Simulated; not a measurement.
# BeB2Ru3, r2SCAN: a self-consistent calculation at fixed positions

Program: an electronic-structure code (development build), plane waves with its own PAW datasets. The cell is a known structure type with other elements put in, at an estimated volume. It was generated, and needn't be a real material.

## Input

Lengths are in Å, energies in eV and positions fractional. Keys for the starting density, mixing and convergence are left out.

```yaml
crystal:
  lattice:
    - [2.527718, 4.378133, 0.0]
    - [-2.527718, 4.378133, 0.0]
    - [0.0, 0.0, 2.783548]
  atoms:
    - { symbol: Be, position: [0.0, 0.0, 0.0] }
    - { symbol: B, position: [0.3333, 0.3334, 0.0] }
    - { symbol: B, position: [0.6666, 0.6667, 0.0] }
    - { symbol: Ru, position: [0.5, 0.5, 0.5] }
    - { symbol: Ru, position: [0.5, 0.0, 0.5] }
    - { symbol: Ru, position: [0.0, 0.5, 0.5] }
kpoints:
  mp_grid: { grid: [4, 4, 6], shift: [0.0, 0.0, 0.5] }
magnetization:
  spin_polarized: false
scf:
  occupations: { method: fermi_dirac }
  lower_state_search: "off"
hamiltonian:
  pseudopotentials: { kind: paw }
  xc: r2scan
basis:
  ecutwfc: 500
```

## Result

- Free energy: -18075.1252 eV per cell, -3012.5209 eV per atom (its zero depends on the PAW datasets)
- Energy extrapolated to zero smearing: -18075.0528 eV per cell
- Valence electrons: 56
- k-points at the start of the run: 21
- Spin: not polarised

Electrons near each atom are the smooth valence density's integral over a sphere (radii in Å: Be 1.31, B 1.15, Ru 1.40). The spheres may overlap, only waves up to 11 Å⁻¹ are summed, and the values aren't ionic charges.

| Atom | Electrons |
|---|---|
| Be 1 | 1.39 |
| B 2 | 3.99 |
| B 3 | 3.99 |
| Ru 4 | 16.21 |
| Ru 5 | 16.21 |
| Ru 6 | 16.21 |

Long-wave Fourier components of the smooth valence density, as its integral over the cell times exp(-iG·r), in electrons:

| h k l | d, Å | Re | Im |
|---|---|---|---|
| 0 1 0 | 4.378 | -13.5 | 0.00 |
| 1 0 0 | 4.378 | -13.5 | 0.00 |
| 1 1 0 | 4.378 | -13.5 | 0.00 |
| 0 0 1 | 2.784 | -24.1 | 0.00 |
| 1 -1 0 | 2.528 | -5.87 | 0.00 |
| 1 2 0 | 2.528 | -5.87 | 0.00 |
| 2 1 0 | 2.528 | -5.87 | 0.00 |
| 0 1 1 | 2.349 | 6.54 | 0.00 |
| 0 1 -1 | 2.349 | 6.54 | 0.00 |
| 1 0 1 | 2.349 | 6.54 | 0.00 |
| 1 0 -1 | 2.349 | 6.54 | 0.00 |
| 1 1 1 | 2.349 | 6.54 | 0.00 |
| 1 1 -1 | 2.349 | 6.54 | 0.00 |
| 0 2 0 | 2.189 | 19.3 | 0.00 |

This state isn't known to be the ground state.
